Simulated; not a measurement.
# K3CoF6, r2SCAN +U: a self-consistent calculation at fixed positions

Program: an electronic-structure code (development build), plane waves with its own PAW datasets. The cell is a known structure type with other elements put in, at an estimated volume. It was generated, and needn't be a real material.

## Input

Lengths are in Å, energies in eV and positions fractional. Keys for the starting density, mixing and convergence are left out.

```yaml
crystal:
  lattice:
    - [0.0, 4.223486, 4.223486]
    - [4.223486, 0.0, 4.223486]
    - [4.223486, 4.223486, 0.0]
  atoms:
    - { symbol: K, position: [0.25, 0.25, 0.25], spin: 0.0 }
    - { symbol: K, position: [0.75, 0.75, 0.75], spin: 0.0 }
    - { symbol: K, position: [0.0, 0.0, 0.0], spin: 0.0 }
    - { symbol: Co, position: [0.5, 0.5, 0.5], spin: 3.0 }
    - { symbol: F, position: [0.7098, 0.2902, 0.2902], spin: 0.0 }
    - { symbol: F, position: [0.2902, 0.7098, 0.2902], spin: 0.0 }
    - { symbol: F, position: [0.2902, 0.7098, 0.7098], spin: 0.0 }
    - { symbol: F, position: [0.7098, 0.2902, 0.7098], spin: 0.0 }
    - { symbol: F, position: [0.2902, 0.2902, 0.7098], spin: 0.0 }
    - { symbol: F, position: [0.7098, 0.7098, 0.2902], spin: 0.0 }
kpoints:
  mp_grid: { grid: [4, 4, 4], shift: [0.0, 0.0, 0.0] }
magnetization:
  spin_polarized: true
scf:
  occupations: { method: fermi_dirac }
hamiltonian:
  pseudopotentials: { kind: paw }
  xc: r2scan
  hubbard:
    projectors: all-electron-ortho-atomic
    sites: [{ species: Co, l: d, u_eff: 4.76 }]
basis:
  ecutwfc: 500
```

## Result

- Free energy: -14625.3747 eV per cell, -1462.5375 eV per atom (its zero depends on the PAW datasets)
- Energy extrapolated to zero smearing: -14625.3747 eV per cell
- Valence electrons: 86
- k-points at the start of the run: 36 (the crystal's symmetry wasn't imposed)
- Spin: collinear, with every site's spin moment under 0.01 μB

Electrons near each atom are the smooth valence density's integral over a sphere (radii in Å: K 1.40, Co 1.39, F 0.96). The spheres may overlap, only waves up to 11 Å⁻¹ are summed, and the values aren't ionic charges.

| Atom | Electrons |
|---|---|
| K 1 | 7.81 |
| K 2 | 7.81 |
| K 3 | 8.00 |
| Co 4 | 19.26 |
| F 5 | 6.80 |
| F 6 | 6.80 |
| F 7 | 6.80 |
| F 8 | 6.80 |
| F 9 | 6.80 |
| F 10 | 6.80 |

Eigenvalues of the Hubbard occupation matrices (spin up; spin down):

- Co 4 3d: 0.26 0.26 1.00 1.00 1.00; 0.26 0.26 1.00 1.00 1.00

Long-wave Fourier components of the smooth valence density, as its integral over the cell times exp(-iG·r), in electrons:

| h k l | d, Å | Re | Im |
|---|---|---|---|
| 0 0 1 | 4.877 | -17.4 | 0.00 |
| 0 1 0 | 4.877 | -17.4 | 0.00 |
| 1 0 0 | 4.877 | -17.4 | 0.00 |
| 1 1 1 | 4.877 | -17.4 | 0.00 |
| 0 1 1 | 4.223 | 21.9 | 0.00 |
| 1 0 1 | 4.223 | 21.9 | 0.00 |
| 1 1 0 | 4.223 | 21.9 | 0.00 |
| 0 1 -1 | 2.986 | 19.0 | 0.00 |
| 1 0 -1 | 2.986 | 19.0 | 0.00 |
| 1 1 2 | 2.986 | 19.0 | 0.00 |
| 1 2 1 | 2.986 | 19.0 | 0.00 |
| 1 -1 0 | 2.986 | 19.0 | 0.00 |
| 2 1 1 | 2.986 | 19.0 | 0.00 |
| 0 1 2 | 2.547 | -5.10 | 0.00 |

This state isn't known to be the ground state.
